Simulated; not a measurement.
# Fe2Se4, a composed functional: a self-consistent calculation at fixed positions

Program: an electronic-structure code (development build), plane waves with its own PAW datasets. The cell is a known structure type with other elements put in, at an estimated volume. It was generated, and needn't be a real material.

## Input

Lengths are in Å, energies in eV and positions fractional. Keys for the starting density, mixing and convergence are left out.

```yaml
crystal:
  lattice:
    - [5.642561, 0.0, 0.0]
    - [0.0, 5.642561, 0.0]
    - [0.0, 0.0, 3.758989]
  atoms:
    - { symbol: Fe, position: [0.0, 0.0, 0.0], spin: 4.0 }
    - { symbol: Fe, position: [0.5, 0.5, 0.5], spin: 4.0 }
    - { symbol: Se, position: [0.3035, 0.3035, 0.0] }
    - { symbol: Se, position: [0.1965, 0.8035, 0.5] }
    - { symbol: Se, position: [0.6965, 0.6965, 0.0] }
    - { symbol: Se, position: [0.8035, 0.1965, 0.5] }
kpoints:
  mp_grid: { grid: [3, 3, 5], shift: [0, 0, 0] }
magnetization:
  spin_polarized: true
scf:
  occupations: { method: gaussian, width: 0.0119 }
hamiltonian:
  pseudopotentials: { kind: paw }
  xc: { exchange: pbesol, correlation: pbesol, exx: { coeff: 0.299 } }
basis:
  ecutwfc: 420
```

## Result

- Free energy: -30681.4950 eV per cell, -5113.5825 eV per atom (its zero depends on the PAW datasets)
- Energy extrapolated to zero smearing: -30681.4950 eV per cell
- Valence electrons: 96
- k-points at the start of the run: 9
- Spin: collinear
- Total spin moment of the cell: about 4.9 μB

Electrons near each atom are the smooth valence density's integral over a sphere (radii in Å: Fe 1.40, Se 1.40). The spheres may overlap, only waves up to 11 Å⁻¹ are summed, and the values aren't ionic charges. The spin moments are the program's own, from other spheres that don't overlap.

| Atom | Electrons | Spin moment, μB |
|---|---|---|
| Fe 1 | 15.68 | 2.99 |
| Fe 2 | 15.68 | 2.99 |
| Se 3 | 14.99 | -0.20 |
| Se 4 | 14.99 | -0.20 |
| Se 5 | 14.99 | -0.20 |
| Se 6 | 14.99 | -0.20 |

Long-wave Fourier components of the smooth valence density, as its integral over the cell times exp(-iG·r), in electrons:

| h k l | d, Å | Re | Im |
|---|---|---|---|
| 1 1 0 | 3.990 | 31.2 | 0.00 |
| 1 -1 0 | 3.990 | 31.2 | 0.00 |
| 0 1 1 | 3.128 | 8.47 | 0.00 |
| 0 1 -1 | 3.128 | 8.47 | 0.00 |
| 1 0 1 | 3.128 | 8.47 | 0.00 |
| 1 0 -1 | 3.128 | 8.47 | 0.00 |
| 0 2 0 | 2.821 | -10.6 | 0.00 |
| 2 0 0 | 2.821 | -10.6 | 0.00 |
| 1 1 1 | 2.736 | -36.2 | 0.00 |
| 1 1 -1 | 2.736 | -36.2 | 0.00 |
| 1 -1 1 | 2.736 | 36.2 | 0.00 |
| 1 -1 -1 | 2.736 | 36.2 | 0.00 |
| 1 2 0 | 2.523 | 22.7 | 0.00 |
| 1 -2 0 | 2.523 | -22.7 | 0.00 |

This state isn't known to be the ground state.
